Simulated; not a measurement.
# WFeBa2O6, r2SCAN: a self-consistent calculation at fixed positions

Program: an electronic-structure code (development build), plane waves with its own PAW datasets. The cell matches entry 1531103 of the Crystallography Open Database, at 0.990 times its volume per atom.

## Input

Lengths are in Å, energies in eV and positions fractional. Keys for the starting density, mixing and convergence are left out.

```yaml
crystal:
  lattice:
    - [-2.862399, 2.862399, 4.041379]
    - [2.862399, -2.862399, 4.041379]
    - [2.862399, 2.862399, -4.041379]
  atoms:
    - { symbol: W, position: [0.0, 0.0, 0.0] }
    - { symbol: Fe, position: [0.5, 0.5, 0.0] }
    - { symbol: Ba, position: [0.75, 0.25, 0.5] }
    - { symbol: Ba, position: [0.25, 0.75, 0.5] }
    - { symbol: O, position: [0.24, 0.238, 0.478] }
    - { symbol: O, position: [0.238, 0.76, 0.998] }
    - { symbol: O, position: [0.76, 0.762, 0.522] }
    - { symbol: O, position: [0.762, 0.24, 0.002] }
    - { symbol: O, position: [0.236, 0.236, 0.0] }
    - { symbol: O, position: [0.764, 0.764, 0.0] }
kpoints:
  mp_grid: { grid: [4, 4, 5], shift: [0.0, 0.0, 0.0] }
magnetization:
  spin_polarized: false
scf:
  occupations: { method: fermi_dirac }
  lower_state_search: "off"
hamiltonian:
  pseudopotentials: { kind: paw }
  xc: r2scan
basis:
  ecutwfc: 500
```

## Result

- Free energy: -30233.2365 eV per cell, -3023.3236 eV per atom (its zero depends on the PAW datasets)
- Energy extrapolated to zero smearing: -30233.2361 eV per cell
- Valence electrons: 86
- k-points at the start of the run: 42
- Spin: not polarised

Electrons near each atom are the smooth valence density's integral over a sphere (radii in Å: W 1.40, Fe 1.40, Ba 1.40, O 0.95). The spheres may overlap, only waves up to 11 Å⁻¹ are summed, and the values aren't ionic charges.

| Atom | Electrons |
|---|---|
| W 1 | 13.49 |
| Fe 2 | 15.55 |
| Ba 3 | 7.40 |
| Ba 4 | 7.40 |
| O 5 | 5.76 |
| O 6 | 5.76 |
| O 7 | 5.76 |
| O 8 | 5.76 |
| O 9 | 5.77 |
| O 10 | 5.77 |

Long-wave Fourier components of the smooth valence density, as its integral over the cell times exp(-iG·r), in electrons:

| h k l | d, Å | Re | Im |
|---|---|---|---|
| 0 1 0 | 4.672 | -0.99 | 0.00 |
| 0 1 -1 | 4.672 | -0.99 | 0.00 |
| 1 0 0 | 4.672 | -0.99 | 0.00 |
| 1 0 -1 | 4.672 | -0.99 | 0.00 |
| 0 0 1 | 4.048 | 22.1 | 0.00 |
| 1 -1 0 | 4.048 | 22.1 | 0.00 |
| 1 1 -1 | 4.041 | 22.2 | 0.00 |
| 1 -1 1 | 2.862 | 15.4 | 0.00 |
| 1 -1 -1 | 2.862 | 15.4 | 0.00 |
| 0 2 -1 | 2.860 | 15.4 | 0.00 |
| 1 1 0 | 2.860 | 15.4 | 0.00 |
| 1 1 -2 | 2.860 | 15.4 | 0.00 |
| 2 0 -1 | 2.860 | 15.4 | 0.00 |
| 0 1 1 | 2.441 | -5.08 | 0.00 |

This state isn't known to be the ground state.
